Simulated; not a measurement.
# BrYK4Bi2, PBE: a self-consistent calculation at fixed positions

Program: an electronic-structure code (development build), plane waves with its own PAW datasets. The cell is disordered. It was generated, and needn't be a real material.

## Input

Lengths are in Å, energies in eV and positions fractional. Keys for the starting density, mixing and convergence are left out.

```yaml
crystal:
  lattice:
    - [5.868459, 0.624, -0.32481]
    - [1.254238, 6.282388, -0.687189]
    - [0.165762, 1.031966, 7.016941]
  atoms:
    - { symbol: Br, position: [0.164843, 0.630308, 0.993236] }
    - { symbol: "Y", position: [0.735476, 0.55604, 0.424855] }
    - { symbol: K, position: [0.234407, 0.153116, 0.957851] }
    - { symbol: K, position: [0.663556, 0.6303, 0.935486] }
    - { symbol: K, position: [0.293458, 0.213729, 0.47991] }
    - { symbol: K, position: [0.770792, 0.062215, 0.193378] }
    - { symbol: Bi, position: [0.929096, 0.92335, 0.718551] }
    - { symbol: Bi, position: [0.193971, 0.721003, 0.410165] }
kpoints:
  mp_grid: { grid: [3, 3, 3], shift: [0.0, 0.5, 0.5] }
magnetization:
  spin_polarized: false
scf:
  occupations: { method: fermi_dirac }
  lower_state_search: "off"
hamiltonian:
  pseudopotentials: { kind: paw }
  xc: pbe
basis:
  ecutwfc: 420
```

## Result

- Free energy: -37575.1197 eV per cell, -4696.8900 eV per atom (its zero depends on the PAW datasets)
- Energy extrapolated to zero smearing: -37575.0277 eV per cell
- Valence electrons: 84
- k-points at the start of the run: 14
- Spin: not polarised

Electrons near each atom are the smooth valence density's integral over a sphere (radii in Å: Br 1.40, Y 1.40, K 1.40, Bi 1.40). The spheres may overlap, only waves up to 11 Å⁻¹ are summed, and the values aren't ionic charges.

| Atom | Electrons |
|---|---|
| Br 1 | 6.21 |
| Y 2 | 8.84 |
| K 3 | 7.90 |
| K 4 | 7.94 |
| K 5 | 7.91 |
| K 6 | 7.93 |
| Bi 7 | 12.99 |
| Bi 8 | 13.05 |

Long-wave Fourier components of the smooth valence density, as its integral over the cell times exp(-iG·r), in electrons:

| h k l | d, Å | Re | Im |
|---|---|---|---|
| 0 0 1 | 7.085 | -6.46 | -1.28 |
| 0 1 0 | 6.135 | 4.52 | 14.7 |
| 1 0 0 | 5.632 | 13.3 | -3.21 |
| 1 1 0 | 4.966 | 5.90 | 7.59 |
| 0 1 1 | 4.752 | 1.06 | 2.95 |
| 0 1 -1 | 4.532 | 4.61 | -11.4 |
| 1 0 -1 | 4.474 | -0.65 | -1.71 |
| 1 0 1 | 4.347 | -4.36 | 10.8 |
| 1 1 1 | 4.091 | -4.85 | -5.67 |
| 1 1 -1 | 4.042 | -4.80 | -1.92 |
| 1 -1 0 | 3.636 | 13.5 | -7.86 |
| 0 0 2 | 3.543 | 12.8 | 14.9 |
| 1 -1 -1 | 3.299 | 1.62 | -8.51 |
| 1 -1 1 | 3.174 | 6.96 | 22.6 |

This state isn't known to be the ground state.
